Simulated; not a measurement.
# GaAgLi2, PBE: a self-consistent calculation at fixed positions

Program: an electronic-structure code (development build), plane waves with its own PAW datasets. The cell is a known structure type with other elements put in, then strained and with its atoms displaced. It was generated, and needn't be a real material.

## Input

Lengths are in Å, energies in eV and positions fractional. Keys for the starting density, mixing and convergence are left out.

```yaml
crystal:
  lattice:
    - [-0.042417, 3.133515, 3.106264]
    - [3.063131, -0.034414, 3.098261]
    - [3.058443, 3.120824, -0.029726]
  atoms:
    - { symbol: Ga, position: [0.042351, 0.993254, 0.006706] }
    - { symbol: Ag, position: [0.736059, 0.752622, 0.845978] }
    - { symbol: Li, position: [0.419218, 0.520745, 0.524852] }
    - { symbol: Li, position: [0.202381, 0.282269, 0.20105] }
kpoints:
  mp_grid: { grid: [5, 5, 5], shift: [0.0, 0.5, 0.5] }
magnetization:
  spin_polarized: false
scf:
  occupations: { method: fermi_dirac }
  lower_state_search: "off"
hamiltonian:
  pseudopotentials: { kind: paw }
  xc: pbe
basis:
  ecutwfc: 420
```

## Result

- Free energy: -11783.5783 eV per cell, -2945.8946 eV per atom (its zero depends on the PAW datasets)
- Energy extrapolated to zero smearing: -11783.5607 eV per cell
- Valence electrons: 38
- k-points at the start of the run: 63
- Spin: not polarised

Electrons near each atom are the smooth valence density's integral over a sphere (radii in Å: Ga 1.40, Ag 1.40, Li 1.40). The spheres may overlap, only waves up to 11 Å⁻¹ are summed, and the values aren't ionic charges.

| Atom | Electrons |
|---|---|
| Ga 1 | 12.11 |
| Ag 2 | 18.26 |
| Li 3 | 2.91 |
| Li 4 | 2.98 |

Long-wave Fourier components of the smooth valence density, as the integral over the cell of the density times exp(-iG·r), in electrons:

| h k l | d, Å | Re | Im |
|---|---|---|---|
| 1 0 0 | 3.620 | 7.20 | 8.53 |
| 0 1 0 | 3.607 | 7.71 | 12.8 |
| 0 0 1 | 3.601 | 16.6 | 9.58 |
| 1 1 1 | 3.555 | -0.46 | -13.3 |
| 1 0 1 | 3.144 | -2.22 | 3.16 |
| 1 1 0 | 3.117 | -4.02 | -2.47 |
| 0 1 1 | 3.082 | -1.31 | 6.72 |
| 0 1 -1 | 2.221 | 18.2 | 5.15 |
| 1 -1 0 | 2.218 | 19.1 | 0.39 |
| 2 1 1 | 2.206 | 17.2 | -5.74 |
| 1 0 -1 | 2.205 | 17.3 | 5.24 |
| 1 1 2 | 2.184 | 13.6 | -9.56 |
| 1 2 1 | 2.178 | 18.1 | -6.01 |
| 1 -1 1 | 1.900 | 9.69 | 2.81 |

This state isn't known to be the ground state.
